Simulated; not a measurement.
# InPd2Tm, a composed functional: a self-consistent calculation at fixed positions

Program: an electronic-structure code (development build), plane waves with its own PAW datasets. The cell is a known structure type with other elements put in, at an estimated volume. It was generated, and needn't be a real material.

## Input

Lengths are in Å, energies in eV and positions fractional. Keys for the starting density, mixing and convergence are left out.

```yaml
crystal:
  lattice:
    - [0.0, 3.338764, 3.338764]
    - [3.338764, 0.0, 3.338764]
    - [3.338764, 3.338764, 0.0]
  atoms:
    - { symbol: In, position: [0.0, 0.0, 0.0] }
    - { symbol: Pd, position: [0.25, 0.25, 0.25] }
    - { symbol: Pd, position: [0.75, 0.75, 0.75] }
    - { symbol: Tm, position: [0.5, 0.5, 0.5] }
kpoints:
  mp_grid: { grid: [5, 5, 5], shift: [0.0, 0.0, 0.0] }
magnetization:
  spin_polarized: false
scf:
  occupations: { method: fermi_dirac }
  lower_state_search: "off"
hamiltonian:
  pseudopotentials: { kind: paw }
  xc: { exchange: b88, correlation: lyp }
basis:
  ecutwfc: 420
```

## Result

- Free energy: -32525.9862 eV per cell, -8131.4966 eV per atom (its zero depends on the PAW datasets)
- Energy extrapolated to zero smearing: -32525.7713 eV per cell
- Valence electrons: 72
- k-points at the start of the run: 10
- Spin: not polarised

Electrons near each atom are the smooth valence density's integral over a sphere (radii in Å: In 1.40, Pd 1.40, Tm 1.40). The spheres may overlap, only waves up to 11 Å⁻¹ are summed, and the values aren't ionic charges.

| Atom | Electrons |
|---|---|
| In 1 | 11.60 |
| Pd 2 | 17.38 |
| Pd 3 | 17.38 |
| Tm 4 | 21.05 |

Long-wave Fourier components of the smooth valence density, as its integral over the cell times exp(-iG·r), in electrons:

| h k l | d, Å | Re | Im |
|---|---|---|---|
| 0 1 0 | 3.855 | -8.75 | 0.00 |
| 1 0 0 | 3.855 | -8.75 | 0.00 |
| 1 1 1 | 3.855 | -8.75 | 0.00 |
| 0 0 1 | 3.855 | -8.75 | 0.00 |
| 0 1 1 | 3.339 | -0.31 | 0.00 |
| 1 0 1 | 3.339 | -0.31 | 0.00 |
| 1 1 0 | 3.339 | -0.31 | 0.00 |
| 1 2 1 | 2.361 | 37.8 | 0.00 |
| 2 1 1 | 2.361 | 37.8 | 0.00 |
| 0 1 -1 | 2.361 | 37.8 | 0.00 |
| 1 0 -1 | 2.361 | 37.8 | 0.00 |
| 1 1 2 | 2.361 | 37.8 | 0.00 |
| 1 -1 0 | 2.361 | 37.8 | 0.00 |
| 0 1 2 | 2.013 | -6.93 | 0.00 |

This state isn't known to be the ground state.
